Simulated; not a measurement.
# BaSnAg2Se4, B3LYP5: a self-consistent calculation at fixed positions

Program: an electronic-structure code (development build), plane waves with its own PAW datasets. The cell is a known structure type with other elements put in, at an estimated volume, with no exact symmetry. It was generated, and needn't be a real material.

## Input

Lengths are in Å, energies in eV and positions fractional. Keys for the starting density, mixing and convergence are left out.

```yaml
crystal:
  lattice:
    - [-3.58474727, 4.26611876, 3.5639944]
    - [3.78437892, -4.16296635, 3.64941715]
    - [3.56363118, 4.14442635, -3.44183316]
  atoms:
    - { symbol: Ba, position: [0.048538, 0.039881, 0.003749] }
    - { symbol: Sn, position: [0.443563, 0.011692, 0.548656] }
    - { symbol: Ag, position: [0.26819, 0.530472, 0.744335] }
    - { symbol: Ag, position: [0.775516, 0.533461, 0.2854] }
    - { symbol: Se, position: [0.518189, 0.351598, 0.51638] }
    - { symbol: Se, position: [0.880696, 0.990469, 0.504585] }
    - { symbol: Se, position: [0.571812, 0.987514, 0.835433] }
    - { symbol: Se, position: [0.139263, 0.618059, 0.173109] }
kpoints:
  mp_grid: { grid: [2, 2, 2], shift: [0, 0, 0] }
magnetization:
  spin_polarized: false
scf:
  occupations: { method: fermi_dirac }
hamiltonian:
  pseudopotentials: { kind: paw }
  xc: b3lyp5
basis:
  ecutwfc: 420
```

## Result

The hybrid ran on the mesh above. Its free energy and density were then corrected to a 3×4×3 mesh, by adding the change that a BLYP run showed between the two meshes.

- Free energy: -49092.9138 eV per cell, -6136.6142 eV per atom (its zero depends on the PAW datasets)
- Valence electrons: 126
- k-points at the start of the run: 8
- Spin: not polarised

Electrons near each atom are the smooth valence density's integral over a sphere (radii in Å: Ba 1.40, Sn 1.40, Ag 1.40, Se 1.40). The spheres may overlap, only waves up to 11 Å⁻¹ are summed, and the values aren't ionic charges.

| Atom | Electrons |
|---|---|
| Ba 1 | 7.35 |
| Sn 2 | 13.05 |
| Ag 3 | 17.93 |
| Ag 4 | 18.08 |
| Se 5 | 15.35 |
| Se 6 | 15.10 |
| Se 7 | 15.76 |
| Se 8 | 15.18 |

Long-wave Fourier components of the smooth valence density, as its integral over the cell times exp(-iG·r), in electrons:

| h k l | d, Å | Re | Im |
|---|---|---|---|
| 1 0 0 | 5.550 | -10.7 | 0.49 |
| 1 -1 0 | 5.546 | -12.2 | 0.74 |
| 0 0 1 | 5.512 | -22.9 | 5.07 |
| 0 1 -1 | 5.393 | -12.6 | -9.90 |
| 0 1 0 | 5.291 | -5.21 | 4.25 |
| 1 0 -1 | 5.003 | -1.08 | 13.1 |
| 1 -1 1 | 4.204 | -46.3 | 11.5 |
| 1 -1 -1 | 3.670 | 16.0 | 14.6 |
| 1 1 -1 | 3.601 | 11.0 | -4.70 |
| 1 0 1 | 3.319 | 26.9 | -34.4 |
| 1 -2 1 | 3.265 | 22.9 | -19.9 |
| 2 -1 0 | 3.258 | 33.9 | 24.9 |
| 0 1 -2 | 3.180 | 36.8 | -27.4 |
| 0 1 1 | 3.118 | 3.41 | 30.0 |

This state isn't known to be the ground state.
